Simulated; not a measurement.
# BiF4, r2SCAN: a self-consistent calculation at fixed positions

Program: an electronic-structure code (development build), plane waves with its own PAW datasets. The system is an isolated atom, molecule or cluster in a periodic box.

## Input

Lengths are in Å, energies in eV and positions fractional. Keys for the starting density, mixing and convergence are left out.

```yaml
crystal:
  lattice:
    - [10.978589, 0.0, 0.0]
    - [0.0, 10.978589, 0.0]
    - [0.0, 0.0, 10.978589]
  atoms:
    - { symbol: Bi, position: [0.5, 0.5, 0.5] }
    - { symbol: F, position: [0.668522136, 0.5, 0.5] }
    - { symbol: F, position: [0.5, 0.668522136, 0.5] }
    - { symbol: F, position: [0.331477864, 0.5, 0.5] }
    - { symbol: F, position: [0.5, 0.331477864, 0.5] }
kpoints:
  mp_grid: { grid: [1, 1, 1], shift: [0.0, 0.0, 0.0] }
magnetization:
  spin_polarized: false
scf:
  occupations: { method: fermi_dirac, width: 0.0785 }
  lower_state_search: "off"
hamiltonian:
  pseudopotentials: { kind: paw }
  xc: r2scan
basis:
  ecutwfc: 500
```

## Result

- Free energy: -15644.0448 eV per cell, -3128.8090 eV per atom (its zero depends on the PAW datasets)
- Energy extrapolated to zero smearing: -15643.9904 eV per cell
- Valence electrons: 43
- k-points at the start of the run: 1
- Spin: not polarised

Electrons near each atom are the smooth valence density's integral over a sphere (radii in Å: Bi 1.40, F 0.96). The spheres may overlap, only waves up to 11 Å⁻¹ are summed, and the values aren't ionic charges.

| Atom | Electrons |
|---|---|
| Bi 1 | 13.95 |
| F 2 | 6.80 |
| F 3 | 6.80 |
| F 4 | 6.80 |
| F 5 | 6.80 |

Long-wave Fourier components of the smooth valence density, as its integral over the cell times exp(-iG·r), in electrons:

| h k l | d, Å | Re | Im |
|---|---|---|---|
| 0 0 1 | 10.979 | -41.7 | 0.00 |
| 0 1 0 | 10.979 | -34.3 | 0.00 |
| 1 0 0 | 10.979 | -34.3 | 0.00 |
| 0 1 1 | 7.763 | 33.3 | 0.00 |
| 0 1 -1 | 7.763 | 33.3 | 0.00 |
| 1 0 1 | 7.763 | 33.3 | 0.00 |
| 1 0 -1 | 7.763 | 33.3 | 0.00 |
| 1 1 0 | 7.763 | 26.1 | 0.00 |
| 1 -1 0 | 7.763 | 26.1 | 0.00 |
| 1 1 1 | 6.338 | -25.3 | 0.00 |
| 1 1 -1 | 6.338 | -25.3 | 0.00 |
| 1 -1 1 | 6.338 | -25.3 | 0.00 |
| 1 -1 -1 | 6.338 | -25.3 | 0.00 |
| 0 0 2 | 5.489 | 38.3 | 0.00 |

This state isn't known to be the ground state.
